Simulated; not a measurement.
# Ga4La, BLYP: a self-consistent calculation at fixed positions

Program: an electronic-structure code (development build), plane waves with its own PAW datasets. The cell is a known structure type with other elements put in, at an estimated volume. It was generated, and needn't be a real material.

## Input

Lengths are in Å, energies in eV and positions fractional. Keys for the starting density, mixing and convergence are left out.

```yaml
crystal:
  lattice:
    - [0.0, 4.519158, 0.0]
    - [4.519158, 0.0, 0.0]
    - [2.259579, 2.259579, -5.35659]
  atoms:
    - { symbol: Ga, position: [0.75, 0.25, 0.5] }
    - { symbol: Ga, position: [0.25, 0.75, 0.5] }
    - { symbol: Ga, position: [0.377, 0.377, 0.246] }
    - { symbol: Ga, position: [0.623, 0.623, 0.754] }
    - { symbol: La, position: [0.0, 0.0, 0.0] }
kpoints:
  mp_grid: { grid: [4, 4, 4], shift: [0.0, 0.0, 0.0] }
magnetization:
  spin_polarized: false
scf:
  occupations: { method: fermi_dirac }
  lower_state_search: "off"
hamiltonian:
  pseudopotentials: { kind: paw }
  xc: blyp
basis:
  ecutwfc: 420
```

## Result

- Free energy: -21442.3942 eV per cell, -4288.4788 eV per atom (its zero depends on the PAW datasets)
- Energy extrapolated to zero smearing: -21442.3547 eV per cell
- Valence electrons: 63
- k-points at the start of the run: 13
- Spin: not polarised

Electrons near each atom are the smooth valence density's integral over a sphere (radii in Å: Ga 1.40, La 1.40). The spheres may overlap, only waves up to 11 Å⁻¹ are summed, and the values aren't ionic charges.

| Atom | Electrons |
|---|---|
| Ga 1 | 12.10 |
| Ga 2 | 12.10 |
| Ga 3 | 12.14 |
| Ga 4 | 12.14 |
| La 5 | 8.08 |

Long-wave Fourier components of the smooth valence density, as its integral over the cell times exp(-iG·r), in electrons:

| h k l | d, Å | Re | Im |
|---|---|---|---|
| 0 0 1 | 5.357 | -14.6 | 0.00 |
| 0 1 0 | 4.164 | -9.02 | 0.00 |
| 0 1 1 | 4.164 | -9.02 | 0.00 |
| 1 0 0 | 4.164 | -9.02 | 0.00 |
| 1 0 1 | 4.164 | -9.02 | 0.00 |
| 1 1 1 | 3.196 | 4.33 | 0.00 |
| 1 -1 0 | 3.196 | 4.33 | 0.00 |
| 0 1 2 | 2.802 | 15.4 | 0.00 |
| 0 1 -1 | 2.802 | 15.4 | 0.00 |
| 1 0 2 | 2.802 | 15.4 | 0.00 |
| 1 0 -1 | 2.802 | 15.4 | 0.00 |
| 1 1 0 | 2.744 | 21.1 | 0.00 |
| 1 1 2 | 2.744 | 21.1 | 0.00 |
| 1 -1 1 | 2.744 | 21.1 | 0.00 |

This state isn't known to be the ground state.
